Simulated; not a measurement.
# Ba2Bi2O6, B3LYP: a self-consistent calculation at fixed positions

Program: an electronic-structure code (development build), plane waves with its own PAW datasets. The cell matches entry 2100570 of the Crystallography Open Database, at 1.024 times its volume per atom.

## Input

Lengths are in Å, energies in eV and positions fractional. Keys for the starting density, mixing and convergence are left out.

```yaml
crystal:
  lattice:
    - [3.099659, 3.090446, 4.363576]
    - [3.099659, -3.090446, 4.363576]
    - [3.134504, 3.090446, -4.363576]
  atoms:
    - { symbol: Ba, position: [0.249, 0.5034, 0.2544] }
    - { symbol: Ba, position: [0.751, 0.4966, 0.7456] }
    - { symbol: Bi, position: [0.0, 0.0, 0.0] }
    - { symbol: Bi, position: [0.5, 0.0, 0.5] }
    - { symbol: O, position: [0.2611, 0.0664, 0.8053] }
    - { symbol: O, position: [0.7389, 0.9336, 0.1947] }
    - { symbol: O, position: [0.22253, 0.0043, 0.29777] }
    - { symbol: O, position: [0.29347, 0.4797, 0.70223] }
    - { symbol: O, position: [0.77747, 0.9957, 0.70223] }
    - { symbol: O, position: [0.70653, 0.5203, 0.29777] }
kpoints:
  mp_grid: { grid: [2, 3, 2], shift: [0, 0, 0] }
magnetization:
  spin_polarized: false
scf:
  occupations: { method: methfessel_paxton, width: 0.2154 }
hamiltonian:
  pseudopotentials: { kind: paw }
  xc: b3lyp
basis:
  ecutwfc: 420
```

## Result

The hybrid ran on the mesh above. Its free energy and density were then corrected to a 4×4×4 mesh, by adding the change that a BLYP run showed between the two meshes.

- Free energy: -40174.1107 eV per cell, -4017.4111 eV per atom (its zero depends on the PAW datasets)
- Valence electrons: 86
- k-points at the start of the run: 8
- Spin: not polarised

Electrons near each atom are the smooth valence density's integral over a sphere (radii in Å: Ba 1.40, Bi 1.40, O 0.95). The spheres may overlap, only waves up to 11 Å⁻¹ are summed, and the values aren't ionic charges.

| Atom | Electrons |
|---|---|
| Ba 1 | 7.33 |
| Ba 2 | 7.33 |
| Bi 3 | 12.67 |
| Bi 4 | 13.03 |
| O 5 | 5.68 |
| O 6 | 5.68 |
| O 7 | 5.68 |
| O 8 | 5.68 |
| O 9 | 5.68 |
| O 10 | 5.68 |

Long-wave Fourier components of the smooth valence density, as its integral over the cell times exp(-iG·r), in electrons:

| h k l | d, Å | Re | Im |
|---|---|---|---|
| 0 0 1 | 5.082 | -3.14 | 0.00 |
| 1 1 0 | 5.063 | -1.75 | 0.00 |
| 0 1 -1 | 5.044 | -1.75 | 0.00 |
| 1 0 0 | 5.044 | -1.75 | 0.00 |
| 0 1 0 | 4.389 | 19.5 | 0.00 |
| 1 0 1 | 4.389 | 19.5 | 0.00 |
| 1 1 -1 | 4.364 | 18.3 | 0.00 |
| 1 1 1 | 3.117 | 11.2 | 0.00 |
| 0 1 -2 | 3.099 | 14.8 | 0.00 |
| 1 0 -1 | 3.099 | 14.8 | 0.00 |
| 1 -1 1 | 3.090 | 14.0 | 0.00 |
| 1 2 -1 | 3.090 | 15.0 | 0.00 |
| 2 1 0 | 3.090 | 15.0 | 0.00 |
| 0 1 1 | 2.654 | 6.92 | 0.00 |

This state isn't known to be the ground state.
